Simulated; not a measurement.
# PdMnSb, r2SCAN: a self-consistent calculation at fixed positions

Program: an electronic-structure code (development build), plane waves with its own PAW datasets. The cell is a known structure type with other elements put in, then strained and with its atoms displaced. It was generated, and needn't be a real material.

## Input

Lengths are in Å, energies in eV and positions fractional. Keys for the starting density, mixing and convergence are left out.

```yaml
crystal:
  lattice:
    - [-0.023034, 2.949246, 2.967405]
    - [3.038568, -0.045542, 2.989913]
    - [3.003551, 2.936736, -0.010524]
  atoms:
    - { symbol: Pd, position: [0.203229, 0.277434, 0.2157] }
    - { symbol: Mn, position: [0.002346, 0.994917, 0.996656] }
    - { symbol: Sb, position: [0.536636, 0.520267, 0.466339] }
kpoints:
  mp_grid: { grid: [5, 5, 5], shift: [0.0, 0.5, 0.0] }
magnetization:
  spin_polarized: false
scf:
  occupations: { method: fermi_dirac }
  lower_state_search: "off"
hamiltonian:
  pseudopotentials: { kind: paw }
  xc: r2scan
basis:
  ecutwfc: 500
```

## Result

- Free energy: -17386.5647 eV per cell, -5795.5216 eV per atom (its zero depends on the PAW datasets)
- Energy extrapolated to zero smearing: -17386.4642 eV per cell
- Valence electrons: 48
- k-points at the start of the run: 63
- Spin: not polarised

Electrons near each atom are the smooth valence density's integral over a sphere (radii in Å: Pd 1.40, Mn 1.40, Sb 1.40). The spheres may overlap, only waves up to 11 Å⁻¹ are summed, and the values aren't ionic charges.

| Atom | Electrons |
|---|---|
| Pd 1 | 17.83 |
| Mn 2 | 14.44 |
| Sb 3 | 13.38 |

Long-wave Fourier components of the smooth valence density, as its integral over the cell times exp(-iG·r), in electrons:

| h k l | d, Å | Re | Im |
|---|---|---|---|
| 0 1 0 | 3.497 | -0.77 | -11.1 |
| 1 0 0 | 3.461 | 5.43 | -10.2 |
| 0 0 1 | 3.443 | 4.36 | -14.4 |
| 1 1 1 | 3.426 | -2.74 | 13.9 |
| 0 1 1 | 3.032 | 7.62 | 0.80 |
| 1 1 0 | 2.984 | 7.10 | -4.31 |
| 1 0 1 | 2.965 | 9.04 | -5.75 |
| 1 -1 0 | 2.141 | 21.5 | 2.65 |
| 1 2 1 | 2.131 | 22.0 | 0.20 |
| 1 0 -1 | 2.123 | 21.6 | -2.31 |
| 0 1 -1 | 2.115 | 21.2 | -5.00 |
| 1 1 2 | 2.100 | 20.8 | 5.02 |
| 2 1 1 | 2.092 | 19.9 | 2.57 |
| 0 2 1 | 1.836 | 2.43 | 7.10 |

This state isn't known to be the ground state.
